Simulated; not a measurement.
# Ge4Mn4Ca2, PBE: a self-consistent calculation at fixed positions

Program: an electronic-structure code (development build), plane waves with its own PAW datasets. The cell is a slab in vacuum. It was generated, and needn't be a real material.

## Input

Lengths are in Å, energies in eV and positions fractional. Keys for the starting density, mixing and convergence are left out.

```yaml
crystal:
  lattice:
    - [4.181301, 0.0, 0.0]
    - [-2.070848, 5.841634, 0.0]
    - [0.0, 0.0, 20.124302]
  atoms:
    - { symbol: Ge, position: [0.709913, 0.33928, 0.099347] }
    - { symbol: Ge, position: [0.787938, 0.644692, 0.298062] }
    - { symbol: Ge, position: [0.529661, 0.964633, 0.137911] }
    - { symbol: Ge, position: [0.638317, 0.228689, 0.33846] }
    - { symbol: Mn, position: [0.325981, 0.597237, 0.076797] }
    - { symbol: Mn, position: [0.408537, 0.845117, 0.265887] }
    - { symbol: Mn, position: [0.811556, 0.696471, 0.173676] }
    - { symbol: Mn, position: [0.074676, 0.003707, 0.355386] }
    - { symbol: Ca, position: [0.016098, 0.044225, 0.023951] }
    - { symbol: Ca, position: [0.155957, 0.292074, 0.215548] }
kpoints:
  mp_grid: { grid: [5, 3, 1], shift: [0.5, 0.0, 0.0] }
magnetization:
  spin_polarized: false
scf:
  occupations: { method: fermi_dirac }
  lower_state_search: "off"
hamiltonian:
  pseudopotentials: { kind: paw }
  xc: pbe
basis:
  ecutwfc: 420
```

## Result

- Free energy: -36403.4727 eV per cell, -3640.3473 eV per atom (its zero depends on the PAW datasets)
- Energy extrapolated to zero smearing: -36403.1407 eV per cell
- Valence electrons: 136
- k-points at the start of the run: 8
- Spin: not polarised

Electrons near each atom are the smooth valence density's integral over a sphere (radii in Å: Ge 1.40, Mn 1.40, Ca 1.40). The spheres may overlap, only waves up to 11 Å⁻¹ are summed, and the values aren't ionic charges.

| Atom | Electrons |
|---|---|
| Ge 1 | 13.12 |
| Ge 2 | 13.10 |
| Ge 3 | 13.16 |
| Ge 4 | 12.96 |
| Mn 5 | 14.24 |
| Mn 6 | 14.36 |
| Mn 7 | 14.35 |
| Mn 8 | 14.30 |
| Ca 9 | 8.37 |
| Ca 10 | 8.45 |

Long-wave Fourier components of the smooth valence density, as its integral over the cell times exp(-iG·r), in electrons:

| h k l | d, Å | Re | Im |
|---|---|---|---|
| 0 0 1 | 20.124 | 30.0 | -101 |
| 0 0 2 | 10.062 | -32.3 | -19.9 |
| 0 0 3 | 6.708 | 15.2 | -13.5 |
| 0 1 0 | 5.842 | 10.6 | 10.8 |
| 0 1 1 | 5.610 | 2.69 | -2.89 |
| 0 1 -1 | 5.610 | -22.0 | 12.4 |
| 0 1 2 | 5.052 | 5.02 | 1.86 |
| 0 1 -2 | 5.052 | -12.6 | -31.2 |
| 0 0 4 | 5.031 | -21.1 | -34.1 |
| 0 1 3 | 4.405 | -2.70 | -6.78 |
| 0 1 -3 | 4.405 | 26.4 | -11.3 |
| 0 0 5 | 4.025 | -24.0 | 14.0 |
| 1 0 0 | 3.941 | -8.23 | 14.2 |
| 1 -1 0 | 3.933 | -2.10 | -8.41 |

This state isn't known to be the ground state.
